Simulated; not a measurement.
# Se2LiK2, HSE06: a self-consistent calculation at fixed positions

Program: an electronic-structure code (development build), plane waves with its own PAW datasets. The cell is a crystal's, with a point defect. It was generated, and needn't be a real material.

## Input

Lengths are in Å, energies in eV and positions fractional. Keys for the starting density, mixing and convergence are left out.

```yaml
crystal:
  lattice:
    - [4.702753, -0.059452, 0.001866]
    - [-0.059452, 4.854162, 0.016603]
    - [0.002976, 0.026478, 7.426959]
  atoms:
    - { symbol: Se, position: [0.256468, 0.178333, 0.211234] }
    - { symbol: Se, position: [0.785805, 0.766818, 0.778867] }
    - { symbol: Li, position: [0.787861, 0.247865, 0.005894] }
    - { symbol: K, position: [0.227285, 0.216446, 0.652743] }
    - { symbol: K, position: [0.703364, 0.796832, 0.29211] }
kpoints:
  mp_grid: { grid: [2, 2, 2], shift: [0, 0, 0] }
magnetization:
  spin_polarized: false
scf:
  occupations: { method: fermi_dirac }
hamiltonian:
  pseudopotentials: { kind: paw }
  xc: hse06
basis:
  ecutwfc: 420
```

## Result

The hybrid ran on the mesh above. Its free energy and density were then corrected to a 4×4×3 mesh, by adding the change that a PBE run showed between the two meshes.

- Free energy: -14227.0166 eV per cell, -2845.4033 eV per atom (its zero depends on the PAW datasets)
- Valence electrons: 53
- k-points at the start of the run: 8
- Spin: not polarised

Electrons near each atom are the smooth valence density's integral over a sphere (radii in Å: Se 1.40, Li 1.40, K 1.40). The spheres may overlap, only waves up to 11 Å⁻¹ are summed, and the values aren't ionic charges.

| Atom | Electrons |
|---|---|
| Se 1 | 14.94 |
| Se 2 | 14.84 |
| Li 3 | 2.42 |
| K 4 | 7.83 |
| K 5 | 7.86 |

Long-wave Fourier components of the smooth valence density, as its integral over the cell times exp(-iG·r), in electrons:

| h k l | d, Å | Re | Im |
|---|---|---|---|
| 0 0 1 | 7.427 | 2.42 | -1.09 |
| 0 1 0 | 4.853 | 11.0 | -1.12 |
| 1 0 0 | 4.702 | 2.05 | 1.56 |
| 0 1 1 | 4.076 | -12.8 | -5.45 |
| 0 1 -1 | 4.050 | 13.5 | 4.19 |
| 1 0 1 | 3.974 | -13.0 | 8.85 |
| 1 0 -1 | 3.971 | 14.7 | -2.63 |
| 0 0 2 | 3.713 | -27.6 | -4.15 |
| 1 -1 0 | 3.420 | 30.6 | -3.77 |
| 1 1 0 | 3.336 | -30.6 | -3.16 |
| 1 -1 -1 | 3.111 | -0.86 | -3.01 |
| 1 -1 1 | 3.101 | -2.31 | -0.08 |
| 1 1 1 | 3.049 | -4.72 | 0.73 |
| 1 1 -1 | 3.037 | 7.95 | -0.30 |

This state isn't known to be the ground state.
